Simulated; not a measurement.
# Cs4O8Fe2V2, a composed functional +U: a self-consistent calculation at fixed positions

Program: an electronic-structure code (development build), plane waves with its own PAW datasets. The cell is a known structure type with other elements put in, at an estimated volume. It was generated, and needn't be a real material.

## Input

Lengths are in Å, energies in eV and positions fractional. Keys for the starting density, mixing and convergence are left out.

```yaml
crystal:
  lattice:
    - [6.050824, 0.0, 0.0]
    - [3.025412, -6.058753, 0.0]
    - [0.0, 0.0, -8.082633]
  atoms:
    - { symbol: Cs, position: [0.3936, 0.2128, 0.0489] }
    - { symbol: Cs, position: [0.6064, 0.7872, 0.5489] }
    - { symbol: O, position: [0.3626, 0.2748, 0.4132] }
    - { symbol: O, position: [0.6374, 0.7252, 0.9132] }
    - { symbol: O, position: [0.1024, 0.323, 0.7118] }
    - { symbol: O, position: [0.8976, 0.677, 0.2118] }
    - { symbol: O, position: [0.5746, 0.323, 0.7118] }
    - { symbol: O, position: [0.4254, 0.677, 0.2118] }
    - { symbol: Fe, position: [0.8011, 0.3978, 0.8191] }
    - { symbol: Fe, position: [0.1989, 0.6022, 0.3191] }
    - { symbol: Cs, position: [0.9317, 0.1366, 0.4074] }
    - { symbol: Cs, position: [0.0683, 0.8634, 0.9074] }
    - { symbol: O, position: [0.1617, 0.6766, 0.5609] }
    - { symbol: O, position: [0.8383, 0.3234, 0.0609] }
    - { symbol: V, position: [0.302, 0.396, 0.6059] }
    - { symbol: V, position: [0.698, 0.604, 0.1059] }
kpoints:
  mp_grid: { grid: [4, 3, 3], shift: [0.5, 0.5, 0.5] }
magnetization:
  spin_polarized: false
scf:
  occupations: { method: fermi_dirac, width: 0.0359 }
  lower_state_search: "off"
hamiltonian:
  pseudopotentials: { kind: paw }
  xc: { exchange: r2scan, correlation: pbe }
  hubbard:
    projectors: all-electron-ortho-atomic
    sites:
      - { species: Fe, l: d, u: 3.44, j: 0.64 }
      - { species: V, l: d, u: 2.64, j: 0.84 }
basis:
  ecutwfc: 500
```

## Result

- Free energy: -42094.2639 eV per cell, -2630.8915 eV per atom (its zero depends on the PAW datasets)
- Energy extrapolated to zero smearing: -42094.2411 eV per cell
- Valence electrons: 142
- k-points at the start of the run: 12
- Spin: not polarised

Electrons near each atom are the smooth valence density's integral over a sphere (radii in Å: Cs 1.40, O 0.95, Fe 1.40, V 1.40). The spheres may overlap, only waves up to 11 Å⁻¹ are summed, and the values aren't ionic charges.

| Atom | Electrons |
|---|---|
| Cs 1 | 6.73 |
| Cs 2 | 6.73 |
| O 3 | 5.77 |
| O 4 | 5.77 |
| O 5 | 5.81 |
| O 6 | 5.81 |
| O 7 | 5.81 |
| O 8 | 5.81 |
| Fe 9 | 16.14 |
| Fe 10 | 16.14 |
| Cs 11 | 6.72 |
| Cs 12 | 6.72 |
| O 13 | 5.78 |
| O 14 | 5.78 |
| V 15 | 14.75 |
| V 16 | 14.75 |

Eigenvalues of the Hubbard occupation matrices (for one spin):

- Fe 9 3d: 0.12 0.32 0.93 0.97 0.97
- Fe 10 3d: 0.12 0.32 0.93 0.97 0.97
- V 15 3d: 0.29 0.29 0.32 0.35 0.44
- V 16 3d: 0.29 0.29 0.32 0.35 0.44

Long-wave Fourier components of the smooth valence density, as its integral over the cell times exp(-iG·r), in electrons:

| h k l | d, Å | Re | Im |
|---|---|---|---|
| 0 1 0 | 6.059 | -46.2 | 0.00 |
| 1 0 0 | 5.413 | 1.08 | 0.00 |
| 1 1 0 | 5.413 | 1.08 | 0.00 |
| 0 1 1 | 4.848 | 24.7 | 4.55 |
| 0 1 -1 | 4.848 | -24.7 | 4.55 |
| 1 0 1 | 4.498 | -10.2 | 32.0 |
| 1 0 -1 | 4.498 | 10.2 | 32.0 |
| 1 1 1 | 4.498 | 10.2 | -32.0 |
| 1 1 -1 | 4.498 | -10.2 | -32.0 |
| 0 0 2 | 4.041 | -6.99 | -3.44 |
| 0 1 2 | 3.362 | 16.4 | 8.11 |
| 0 1 -2 | 3.362 | 16.4 | -8.11 |
| 1 2 0 | 3.359 | 0.20 | 0.00 |
| 1 -1 0 | 3.359 | 0.20 | 0.00 |

A later search on this cell and these settings reached a lower state, so the state above isn't the ground state.
